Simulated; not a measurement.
# C4F2H6, PBE: a self-consistent calculation at fixed positions

Program: an electronic-structure code (development build), plane waves with its own PAW datasets. The system is an isolated atom, molecule or cluster in a periodic box.

## Input

Lengths are in Å, energies in eV and positions fractional. Keys for the starting density, mixing and convergence are left out.

```yaml
crystal:
  lattice:
    - [14.143787, 0.0, 0.0]
    - [0.0, 14.562145, 0.0]
    - [0.0, 0.0, 14.079159]
  atoms:
    - { symbol: C, position: [0.465266691, 0.410328125, 0.556681254] }
    - { symbol: C, position: [0.49986162, 0.478311009, 0.480448185] }
    - { symbol: C, position: [0.581480266, 0.470222681, 0.437182467] }
    - { symbol: C, position: [0.43099168, 0.557126656, 0.448913571] }
    - { symbol: F, position: [0.421854637, 0.456157991, 0.625032778] }
    - { symbol: H, position: [0.418201369, 0.362530593, 0.524524251] }
    - { symbol: H, position: [0.525539133, 0.375097828, 0.583493692] }
    - { symbol: H, position: [0.600500279, 0.517899206, 0.380363618] }
    - { symbol: H, position: [0.626746149, 0.411842566, 0.454986757] }
    - { symbol: H, position: [0.406576499, 0.545832001, 0.374967222] }
    - { symbol: H, position: [0.373253851, 0.557455675, 0.499680975] }
    - { symbol: F, position: [0.477633387, 0.637469407, 0.460367595] }
kpoints:
  mp_grid: { grid: [1, 1, 1], shift: [0.0, 0.0, 0.0] }
magnetization:
  spin_polarized: false
scf:
  occupations: { method: fermi_dirac }
  lower_state_search: "off"
hamiltonian:
  pseudopotentials: { kind: paw }
  xc: pbe
basis:
  ecutwfc: 420
```

## Result

- Free energy: -2714.3853 eV per cell, -226.1988 eV per atom (its zero depends on the PAW datasets)
- Energy extrapolated to zero smearing: -2714.3853 eV per cell
- Valence electrons: 36
- k-points at the start of the run: 1
- Spin: not polarised

Electrons near each atom are the smooth valence density's integral over a sphere (radii in Å: C 1.06, F 0.96, H 0.66). The spheres may overlap, only waves up to 11 Å⁻¹ are summed, and the values aren't ionic charges.

| Atom | Electrons |
|---|---|
| C 1 | 5.12 |
| C 2 | 4.64 |
| C 3 | 4.62 |
| C 4 | 4.89 |
| F 5 | 6.89 |
| H 6 | 0.92 |
| H 7 | 0.92 |
| H 8 | 0.86 |
| H 9 | 0.86 |
| H 10 | 0.86 |
| H 11 | 0.90 |
| F 12 | 6.85 |

Long-wave Fourier components of the smooth valence density, as its integral over the cell times exp(-iG·r), in electrons:

| h k l | d, Å | Re | Im |
|---|---|---|---|
| 0 1 0 | 14.562 | -30.8 | 0.33 |
| 1 0 0 | 14.144 | -32.4 | -5.08 |
| 0 0 1 | 14.079 | -31.5 | 0.42 |
| 1 1 0 | 10.146 | 28.3 | 3.65 |
| 1 -1 0 | 10.146 | 26.8 | 4.88 |
| 0 1 1 | 10.122 | 30.7 | -1.54 |
| 0 1 -1 | 10.122 | 22.8 | -0.23 |
| 1 0 1 | 9.978 | 31.3 | 3.63 |
| 1 0 -1 | 9.978 | 25.7 | 4.48 |
| 1 1 1 | 8.231 | -31.2 | -2.99 |
| 1 1 -1 | 8.231 | -18.5 | -1.46 |
| 1 -1 1 | 8.231 | -22.1 | -2.35 |
| 1 -1 -1 | 8.231 | -24.1 | -6.50 |
| 0 2 0 | 7.281 | 18.4 | 1.37 |

This state isn't known to be the ground state.
